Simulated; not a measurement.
# WCu2S4, r2SCAN: a self-consistent calculation at fixed positions

Program: an electronic-structure code (development build), plane waves with its own PAW datasets. The cell matches entry 7117863 of the Crystallography Open Database, at 1.006 times its volume per atom.

## Input

Lengths are in Å, energies in eV and positions fractional. Keys for the starting density, mixing and convergence are left out.

```yaml
crystal:
  lattice:
    - [-2.72712521, 2.72712521, 5.0435697]
    - [2.72712521, -2.72712521, 5.0435697]
    - [2.72712521, 2.72712521, -5.0435697]
  atoms:
    - { symbol: W, position: [0.0, 0.0, 0.0] }
    - { symbol: Cu, position: [0.0, 0.5, 0.5] }
    - { symbol: Cu, position: [0.5, 0.0, 0.5] }
    - { symbol: S, position: [0.357, 0.357, 0.4762] }
    - { symbol: S, position: [0.643, 0.1192, 0.0] }
    - { symbol: S, position: [0.8808, 0.8808, 0.5238] }
    - { symbol: S, position: [0.1192, 0.643, 0.0] }
kpoints:
  mp_grid: { grid: [4, 4, 5], shift: [0.0, 0.0, 0.5] }
magnetization:
  spin_polarized: true
scf:
  occupations: { method: fermi_dirac, width: 0.0271 }
hamiltonian:
  pseudopotentials: { kind: paw }
  xc: r2scan
basis:
  ecutwfc: 500
```

## Result

- Free energy: -27286.7037 eV per cell, -3898.1005 eV per atom (its zero depends on the PAW datasets)
- Energy extrapolated to zero smearing: -27286.7037 eV per cell
- Valence electrons: 76
- k-points at the start of the run: 27
- Spin: collinear, with every site's spin moment under 0.01 μB

Electrons near each atom are the smooth valence density's integral over a sphere (radii in Å: W 1.40, Cu 1.40, S 1.32). The spheres may overlap, only waves up to 11 Å⁻¹ are summed, and the values aren't ionic charges.

| Atom | Electrons |
|---|---|
| W 1 | 13.09 |
| Cu 2 | 18.96 |
| Cu 3 | 18.96 |
| S 4 | 5.57 |
| S 5 | 5.57 |
| S 6 | 5.57 |
| S 7 | 5.57 |

Long-wave Fourier components of the smooth valence density, as its integral over the cell times exp(-iG·r), in electrons:

| h k l | d, Å | Re | Im |
|---|---|---|---|
| 1 1 -1 | 5.044 | 46.2 | 0.00 |
| 0 1 0 | 4.798 | 11.5 | 0.00 |
| 0 1 -1 | 4.798 | 11.5 | 0.00 |
| 1 0 0 | 4.798 | 11.5 | 0.00 |
| 1 0 -1 | 4.798 | 11.5 | 0.00 |
| 1 -1 0 | 3.857 | -22.6 | 0.00 |
| 0 0 1 | 3.857 | -22.6 | 0.00 |
| 0 2 -1 | 3.064 | -21.9 | -10.7 |
| 1 1 0 | 3.064 | -21.9 | 10.7 |
| 1 1 -2 | 3.064 | -21.9 | 10.7 |
| 2 0 -1 | 3.064 | -21.9 | -10.7 |
| 1 2 -2 | 2.862 | 6.40 | 0.00 |
| 1 2 -1 | 2.862 | 6.40 | 0.00 |
| 2 1 -2 | 2.862 | 6.40 | 0.00 |

This state isn't known to be the ground state.
